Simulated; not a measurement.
# GeO, a composed functional: a self-consistent calculation at fixed positions

Program: an electronic-structure code (development build), plane waves with its own PAW datasets. The system is an isolated atom, molecule or cluster in a periodic box.

## Input

Lengths are in Å, energies in eV and positions fractional. Keys for the starting density, mixing and convergence are left out.

```yaml
crystal:
  lattice:
    - [12.103571, 0.0, 0.0]
    - [0.0, 9.847143, 0.0]
    - [0.0, 0.0, 10.000024]
  atoms:
    - { symbol: Ge, position: [0.978374, 0.81712, 0.902099] }
    - { symbol: O, position: [0.137116, 0.766002, 0.804351] }
kpoints:
  mp_grid: { grid: [1, 1, 1], shift: [0.0, 0.0, 0.0] }
magnetization:
  spin_polarized: false
scf:
  occupations: { method: fermi_dirac, width: 0.0439 }
  lower_state_search: "off"
hamiltonian:
  pseudopotentials: { kind: paw }
  xc:
    exchange: { pbe: { weight: 1.0, kappa: 0.948, mu: 0.1671 } }
    correlation: pbe
basis:
  ecutwfc: 420
```

## Result

- Free energy: -4829.2129 eV per cell, -2414.6064 eV per atom (its zero depends on the PAW datasets)
- Energy extrapolated to zero smearing: -4829.2129 eV per cell
- Valence electrons: 20
- k-points at the start of the run: 1
- Spin: not polarised

Electrons near each atom are the smooth valence density's integral over a sphere (radii in Å: Ge 1.40, O 0.95). The spheres may overlap, only waves up to 11 Å⁻¹ are summed, and the values aren't ionic charges.

| Atom | Electrons |
|---|---|
| Ge 1 | 12.27 |
| O 2 | 5.25 |

Long-wave Fourier components of the smooth valence density, as its integral over the cell times exp(-iG·r), in electrons:

| h k l | d, Å | Re | Im |
|---|---|---|---|
| 1 0 0 | 12.104 | 17.1 | -3.02 |
| 0 0 1 | 10.000 | 12.7 | 13.4 |
| 0 1 0 | 9.847 | 5.94 | 18.0 |
| 1 0 1 | 7.709 | 14.9 | 10.8 |
| 1 0 -1 | 7.709 | 8.18 | -11.1 |
| 1 1 0 | 7.638 | 8.53 | 15.6 |
| 1 -1 0 | 7.638 | 2.50 | -15.1 |
| 0 1 1 | 7.016 | -7.80 | 14.8 |
| 0 1 -1 | 7.016 | 16.6 | 7.80 |
| 1 1 1 | 6.070 | -5.49 | 17.2 |
| 1 1 -1 | 6.070 | 14.3 | 4.19 |
| 1 -1 1 | 6.070 | 13.9 | -9.92 |
| 1 -1 -1 | 6.070 | -6.05 | -9.75 |
| 2 0 0 | 6.052 | 10.8 | -2.53 |

This state isn't known to be the ground state.
